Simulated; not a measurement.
# Ni4As4S4, r2SCAN: a self-consistent calculation at fixed positions

Program: an electronic-structure code (development build), plane waves with its own PAW datasets. The cell is strained, with displaced atoms. It was generated, and needn't be a real material.

## Input

Lengths are in Å, energies in eV and positions fractional. Keys for the starting density, mixing and convergence are left out.

```yaml
crystal:
  lattice:
    - [5.764273, -0.006485, 0.008939]
    - [-0.006485, 5.790342, -0.037033]
    - [0.008939, -0.037033, 5.804133]
  atoms:
    - { symbol: Ni, position: [0.992354, 0.987717, 0.99801] }
    - { symbol: Ni, position: [0.496405, 0.006516, 0.490309] }
    - { symbol: Ni, position: [0.512609, 0.507048, 0.006723] }
    - { symbol: Ni, position: [0.010289, 0.507455, 0.509086] }
    - { symbol: As, position: [0.621944, 0.607991, 0.61551] }
    - { symbol: As, position: [0.889692, 0.389281, 0.10385] }
    - { symbol: As, position: [0.125313, 0.891494, 0.371984] }
    - { symbol: As, position: [0.382496, 0.123221, 0.892571] }
    - { symbol: S, position: [0.403436, 0.391606, 0.407177] }
    - { symbol: S, position: [0.118656, 0.610756, 0.865569] }
    - { symbol: S, position: [0.873695, 0.130731, 0.618068] }
    - { symbol: S, position: [0.599474, 0.869328, 0.109834] }
kpoints:
  mp_grid: { grid: [3, 3, 3], shift: [0.0, 0.0, 0.5] }
magnetization:
  spin_polarized: false
scf:
  occupations: { method: fermi_dirac }
  lower_state_search: "off"
hamiltonian:
  pseudopotentials: { kind: paw }
  xc: r2scan
basis:
  ecutwfc: 500
```

## Result

- Free energy: -46466.6353 eV per cell, -3872.2196 eV per atom (its zero depends on the PAW datasets)
- Energy extrapolated to zero smearing: -46466.5265 eV per cell
- Valence electrons: 156
- k-points at the start of the run: 14
- Spin: not polarised

Electrons near each atom are the smooth valence density's integral over a sphere (radii in Å: Ni 1.38, As 1.40, S 1.32). The spheres may overlap, only waves up to 11 Å⁻¹ are summed, and the values aren't ionic charges.

| Atom | Electrons |
|---|---|
| Ni 1 | 17.73 |
| Ni 2 | 17.78 |
| Ni 3 | 17.88 |
| Ni 4 | 17.85 |
| As 5 | 14.24 |
| As 6 | 14.07 |
| As 7 | 14.04 |
| As 8 | 14.05 |
| S 9 | 5.52 |
| S 10 | 5.43 |
| S 11 | 5.33 |
| S 12 | 5.44 |

Long-wave Fourier components of the smooth valence density, as the integral over the cell of the density times exp(-iG·r), in electrons:

| h k l | d, Å | Re | Im |
|---|---|---|---|
| 0 0 1 | 5.804 | 1.14 | 0.07 |
| 0 1 0 | 5.790 | -1.59 | 1.08 |
| 1 0 0 | 5.764 | -0.72 | 0.27 |
| 0 1 -1 | 4.125 | -0.95 | -10.3 |
| 1 0 1 | 4.096 | -0.34 | -9.87 |
| 1 -1 0 | 4.090 | -0.15 | -18.8 |
| 1 0 -1 | 4.084 | 2.67 | 15.0 |
| 1 1 0 | 4.080 | -0.19 | -15.6 |
| 0 1 1 | 4.073 | 1.93 | -16.9 |
| 1 -1 1 | 3.361 | 33.9 | 8.09 |
| 1 1 -1 | 3.349 | 34.6 | 7.42 |
| 1 1 1 | 3.327 | 31.6 | -11.4 |
| 1 -1 -1 | 3.325 | 35.4 | -8.32 |
| 0 0 2 | 2.902 | 60.2 | -0.71 |

This state isn't known to be the ground state. Spin polarisation was switched off, and a magnetic state may lie much lower.
